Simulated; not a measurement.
# Gd2CoO5Ba, PBE: a self-consistent calculation at fixed positions

Program: an electronic-structure code (development build), plane waves with its own PAW datasets. The cell is a known structure type with other elements put in, then strained and with its atoms displaced. It was generated, and needn't be a real material.

## Input

Lengths are in Å, energies in eV and positions fractional. Keys for the starting density, mixing and convergence are left out.

```yaml
crystal:
  lattice:
    - [-0.027681, 5.828676, -0.037911]
    - [3.751955, -0.017955, -0.01028]
    - [1.877743, 2.942688, -5.746872]
  atoms:
    - { symbol: Gd, position: [0.210781, 0.221815, 0.581143] }
    - { symbol: Gd, position: [0.789935, 0.801655, 0.409997] }
    - { symbol: Co, position: [0.006003, 0.503789, 0.997612] }
    - { symbol: O, position: [0.393458, 0.633664, 0.710943] }
    - { symbol: O, position: [0.895653, 0.637625, 0.724272] }
    - { symbol: O, position: [0.61431, 0.353723, 0.298285] }
    - { symbol: O, position: [0.10319, 0.352199, 0.291295] }
    - { symbol: O, position: [0.008485, 0.001173, 0.996317] }
    - { symbol: Ba, position: [0.503944, 0.988573, 3.8e-05] }
kpoints:
  mp_grid: { grid: [4, 5, 3], shift: [0.5, 0.5, 0.0] }
magnetization:
  spin_polarized: false
scf:
  occupations: { method: fermi_dirac }
  lower_state_search: "off"
hamiltonian:
  pseudopotentials: { kind: paw }
  xc: pbe
basis:
  ecutwfc: 420
```

## Result

- Free energy: -32573.3921 eV per cell, -3619.2658 eV per atom (its zero depends on the PAW datasets)
- Energy extrapolated to zero smearing: -32572.5662 eV per cell
- Valence electrons: 93
- k-points at the start of the run: 30
- Spin: not polarised

Electrons near each atom are the smooth valence density's integral over a sphere (radii in Å: Gd 1.40, Co 1.39, O 0.95, Ba 1.40). The spheres may overlap, only waves up to 11 Å⁻¹ are summed, and the values aren't ionic charges.

| Atom | Electrons |
|---|---|
| Gd 1 | 16.01 |
| Gd 2 | 15.99 |
| Co 3 | 17.11 |
| O 4 | 5.64 |
| O 5 | 5.62 |
| O 6 | 5.65 |
| O 7 | 5.64 |
| O 8 | 5.74 |
| Ba 9 | 7.37 |

Long-wave Fourier components of the smooth valence density, as its integral over the cell times exp(-iG·r), in electrons:

| h k l | d, Å | Re | Im |
|---|---|---|---|
| 0 0 1 | 5.722 | -3.10 | -0.14 |
| 1 0 1 | 5.221 | 23.0 | -0.24 |
| 1 0 0 | 5.166 | 21.4 | -0.47 |
| 0 1 1 | 3.571 | -9.22 | 0.26 |
| 0 1 0 | 3.559 | -10.7 | -0.29 |
| 1 0 2 | 3.211 | -4.16 | -0.74 |
| 1 0 -1 | 3.173 | -1.79 | -0.27 |
| 1 -1 0 | 3.168 | 9.96 | 1.91 |
| 1 1 1 | 3.141 | 8.98 | -0.80 |
| 2 0 1 | 2.914 | 22.7 | 0.27 |
| 0 0 2 | 2.861 | 13.9 | 2.32 |
| 1 -1 1 | 2.775 | -27.3 | -1.38 |
| 1 -1 -1 | 2.769 | -27.7 | -0.86 |
| 1 1 2 | 2.767 | -26.7 | 0.33 |

This state isn't known to be the ground state.
